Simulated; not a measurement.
# Cd4P6Cl2, PBE: a self-consistent calculation at fixed positions

Program: an electronic-structure code (development build), plane waves with its own PAW datasets. The cell is a known structure type with other elements put in, then strained and with its atoms displaced. It was generated, and needn't be a real material.

## Input

Lengths are in Å, energies in eV and positions fractional. Keys for the starting density, mixing and convergence are left out.

```yaml
crystal:
  lattice:
    - [4.032862, 4.552036, -0.026042]
    - [4.065681, -4.580941, -0.001807]
    - [1.555938, 0.014716, -7.649297]
  atoms:
    - { symbol: Cd, position: [0.152268, 0.847638, 0.999449] }
    - { symbol: Cd, position: [0.842967, 0.157351, 0.501357] }
    - { symbol: Cd, position: [0.651931, 0.351055, 0.909015] }
    - { symbol: Cd, position: [0.360226, 0.64403, 0.409868] }
    - { symbol: P, position: [0.152924, 0.06381, 0.6898] }
    - { symbol: P, position: [0.093082, 0.157151, 0.182616] }
    - { symbol: P, position: [0.040647, 0.42676, 0.95127] }
    - { symbol: P, position: [0.435058, 0.005722, 0.466097] }
    - { symbol: P, position: [0.40321, 0.323631, 0.237906] }
    - { symbol: P, position: [0.333249, 0.414363, 0.73092] }
    - { symbol: Cl, position: [0.625883, 0.875821, 0.969601] }
    - { symbol: Cl, position: [0.906741, 0.627453, 0.470776] }
kpoints:
  mp_grid: { grid: [3, 3, 3], shift: [0.0, 0.5, 0.0] }
magnetization:
  spin_polarized: false
scf:
  occupations: { method: fermi_dirac }
  lower_state_search: "off"
hamiltonian:
  pseudopotentials: { kind: paw }
  xc: pbe
basis:
  ecutwfc: 420
```

## Result

- Free energy: -39714.3026 eV per cell, -3309.5252 eV per atom (its zero depends on the PAW datasets)
- Energy extrapolated to zero smearing: -39714.3021 eV per cell
- Valence electrons: 124
- k-points at the start of the run: 14
- Spin: not polarised

Electrons near each atom are the smooth valence density's integral over a sphere (radii in Å: Cd 1.40, P 1.39, Cl 1.28). The spheres may overlap, only waves up to 11 Å⁻¹ are summed, and the values aren't ionic charges.

| Atom | Electrons |
|---|---|
| Cd 1 | 18.69 |
| Cd 2 | 18.66 |
| Cd 3 | 18.74 |
| Cd 4 | 18.85 |
| P 5 | 4.44 |
| P 6 | 4.62 |
| P 7 | 4.55 |
| P 8 | 4.53 |
| P 9 | 4.55 |
| P 10 | 4.48 |
| Cl 11 | 6.16 |
| Cl 12 | 6.17 |

Long-wave Fourier components of the smooth valence density, as its integral over the cell times exp(-iG·r), in electrons:

| h k l | d, Å | Re | Im |
|---|---|---|---|
| 0 0 1 | 7.644 | -0.15 | 0.78 |
| 0 1 0 | 6.012 | -0.37 | -4.15 |
| 1 0 0 | 5.964 | -0.28 | -4.58 |
| 0 1 1 | 5.113 | 14.4 | 3.06 |
| 1 0 1 | 5.104 | -13.3 | -2.49 |
| 1 -1 0 | 4.566 | -15.7 | 0.50 |
| 0 1 -1 | 4.414 | -9.83 | 3.19 |
| 1 0 -1 | 4.382 | 11.9 | -4.35 |
| 1 1 0 | 3.965 | 47.8 | -1.14 |
| 1 -1 1 | 3.929 | 14.2 | -42.6 |
| 1 -1 -1 | 3.911 | -12.3 | -40.4 |
| 1 1 1 | 3.853 | -0.38 | 0.16 |
| 0 0 2 | 3.822 | 47.9 | 28.9 |
| 1 0 2 | 3.473 | 5.71 | -8.00 |

This state isn't known to be the ground state.
